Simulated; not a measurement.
# Na2C4Mn2N4, a composed functional: a self-consistent calculation at fixed positions

Program: an electronic-structure code (development build), plane waves with its own PAW datasets. The cell is a known structure type with other elements put in, at an estimated volume. It was generated, and needn't be a real material.

## Input

Lengths are in Å, energies in eV and positions fractional. Keys for the starting density, mixing and convergence are left out.

```yaml
crystal:
  lattice:
    - [0.0, 3.563709, 0.0]
    - [3.156428, -1.781854, 0.0]
    - [0.596023, 0.0, -16.651356]
  atoms:
    - { symbol: Na, position: [0.9611, 0.0, 0.25] }
    - { symbol: Na, position: [0.0389, 0.0, 0.75] }
    - { symbol: C, position: [0.8008, 0.3862, 0.8911] }
    - { symbol: C, position: [0.4146, 0.6138, 0.6089] }
    - { symbol: C, position: [0.1992, 0.6138, 0.1089] }
    - { symbol: C, position: [0.5854, 0.3862, 0.3911] }
    - { symbol: Mn, position: [0.5, 0.5, 0.5] }
    - { symbol: Mn, position: [0.0, 0.5, 0.0] }
    - { symbol: "N", position: [0.693, 0.3216, 0.8282] }
    - { symbol: "N", position: [0.3714, 0.6784, 0.6718] }
    - { symbol: "N", position: [0.307, 0.6784, 0.1718] }
    - { symbol: "N", position: [0.6286, 0.3216, 0.3282] }
kpoints:
  mp_grid: { grid: [6, 6, 1], shift: [0.0, 0.0, 0.0] }
magnetization:
  spin_polarized: false
scf:
  occupations: { method: gaussian, width: 0.0456 }
  lower_state_search: "off"
hamiltonian:
  pseudopotentials: { kind: paw }
  xc: { exchange: rpw86, correlation: pbe }
basis:
  ecutwfc: 420
```

## Result

- Free energy: -13403.1214 eV per cell, -1116.9268 eV per atom (its zero depends on the PAW datasets)
- Energy extrapolated to zero smearing: -13403.1012 eV per cell
- Valence electrons: 84
- k-points at the start of the run: 13
- Spin: not polarised

Electrons near each atom are the smooth valence density's integral over a sphere (radii in Å: Na 1.40, C 1.06, Mn 1.40, N 1.02). The spheres may overlap, only waves up to 11 Å⁻¹ are summed, and the values aren't ionic charges.

| Atom | Electrons |
|---|---|
| Na 1 | 8.36 |
| Na 2 | 8.36 |
| C 3 | 4.91 |
| C 4 | 4.91 |
| C 5 | 4.91 |
| C 6 | 4.91 |
| Mn 7 | 14.44 |
| Mn 8 | 14.44 |
| N 9 | 5.48 |
| N 10 | 5.48 |
| N 11 | 5.48 |
| N 12 | 5.48 |

Long-wave Fourier components of the smooth valence density, as its integral over the cell times exp(-iG·r), in electrons:

| h k l | d, Å | Re | Im |
|---|---|---|---|
| 0 0 2 | 8.326 | 3.57 | 0.00 |
| 0 0 4 | 4.163 | 21.9 | 0.00 |
| 0 1 0 | 3.154 | -21.3 | 0.00 |
| 1 0 0 | 3.103 | 3.14 | 0.00 |
| 1 -1 0 | 3.103 | 3.14 | 0.00 |
| 1 0 1 | 3.060 | 27.1 | 0.00 |
| 1 -1 -1 | 3.060 | -27.1 | 0.00 |
| 1 0 -1 | 3.041 | 25.7 | 0.00 |
| 1 -1 1 | 3.041 | -25.7 | 0.00 |
| 0 1 2 | 2.985 | -16.0 | 0.00 |
| 1 0 2 | 2.924 | -25.1 | 0.00 |
| 1 -1 -2 | 2.924 | -25.1 | 0.00 |
| 0 1 -2 | 2.915 | -47.6 | 0.00 |
| 1 0 -2 | 2.891 | 6.22 | 0.00 |

This state isn't known to be the ground state.
